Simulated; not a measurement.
# Ag3Hf3Ge3, r2SCAN: a self-consistent calculation at fixed positions

Program: an electronic-structure code (development build), plane waves with its own PAW datasets. The cell is a known structure type with other elements put in, at an estimated volume. It was generated, and needn't be a real material.

## Input

Lengths are in Å, energies in eV and positions fractional. Keys for the starting density, mixing and convergence are left out.

```yaml
crystal:
  lattice:
    - [3.479944, 6.027436, 0.0]
    - [-3.479944, 6.027436, 0.0]
    - [0.0, 0.0, 4.11155]
  atoms:
    - { symbol: Ag, position: [0.0, 0.0, 0.0] }
    - { symbol: Ag, position: [0.3333, 0.3334, 0.5] }
    - { symbol: Ag, position: [0.6667, 0.6666, 0.5] }
    - { symbol: Hf, position: [0.5856, 0.4144, 0.0] }
    - { symbol: Hf, position: [0.4144, 0.0, 0.0] }
    - { symbol: Hf, position: [0.0, 0.5856, 0.0] }
    - { symbol: Ge, position: [0.2428, 0.7572, 0.5] }
    - { symbol: Ge, position: [0.7572, 0.0, 0.5] }
    - { symbol: Ge, position: [0.0, 0.2428, 0.5] }
kpoints:
  mp_grid: { grid: [3, 3, 5], shift: [0.0, 0.0, 0.0] }
magnetization:
  spin_polarized: false
scf:
  occupations: { method: fermi_dirac }
  lower_state_search: "off"
hamiltonian:
  pseudopotentials: { kind: paw }
  xc: r2scan
basis:
  ecutwfc: 500
```

## Result

- Free energy: -82919.0327 eV per cell, -9213.2259 eV per atom (its zero depends on the PAW datasets)
- Energy extrapolated to zero smearing: -82918.9542 eV per cell
- Valence electrons: 177
- k-points at the start of the run: 12
- Spin: not polarised

Electrons near each atom are the smooth valence density's integral over a sphere (radii in Å: Ag 1.40, Hf 1.40, Ge 1.40). The spheres may overlap, only waves up to 11 Å⁻¹ are summed, and the values aren't ionic charges.

| Atom | Electrons |
|---|---|
| Ag 1 | 18.45 |
| Ag 2 | 18.41 |
| Ag 3 | 18.41 |
| Hf 4 | 23.73 |
| Hf 5 | 23.73 |
| Hf 6 | 23.73 |
| Ge 7 | 12.95 |
| Ge 8 | 12.95 |
| Ge 9 | 12.95 |

Long-wave Fourier components of the smooth valence density, as its integral over the cell times exp(-iG·r), in electrons:

| h k l | d, Å | Re | Im |
|---|---|---|---|
| 0 1 0 | 6.027 | -2.98 | 0.00 |
| 1 0 0 | 6.027 | -2.96 | 0.00 |
| 1 1 0 | 6.027 | -2.96 | 0.00 |
| 0 0 1 | 4.112 | 12.6 | 0.00 |
| 1 -1 0 | 3.480 | 8.88 | -16.0 |
| 1 2 0 | 3.480 | 8.88 | -16.0 |
| 2 1 0 | 3.480 | 8.88 | 16.0 |
| 0 1 1 | 3.397 | 2.68 | 0.00 |
| 0 1 -1 | 3.397 | 2.68 | 0.00 |
| 1 0 1 | 3.397 | 2.67 | 0.00 |
| 1 0 -1 | 3.397 | 2.67 | 0.00 |
| 1 1 1 | 3.397 | 2.67 | 0.00 |
| 1 1 -1 | 3.397 | 2.67 | 0.00 |
| 0 2 0 | 3.014 | 24.1 | 0.00 |

This state isn't known to be the ground state.
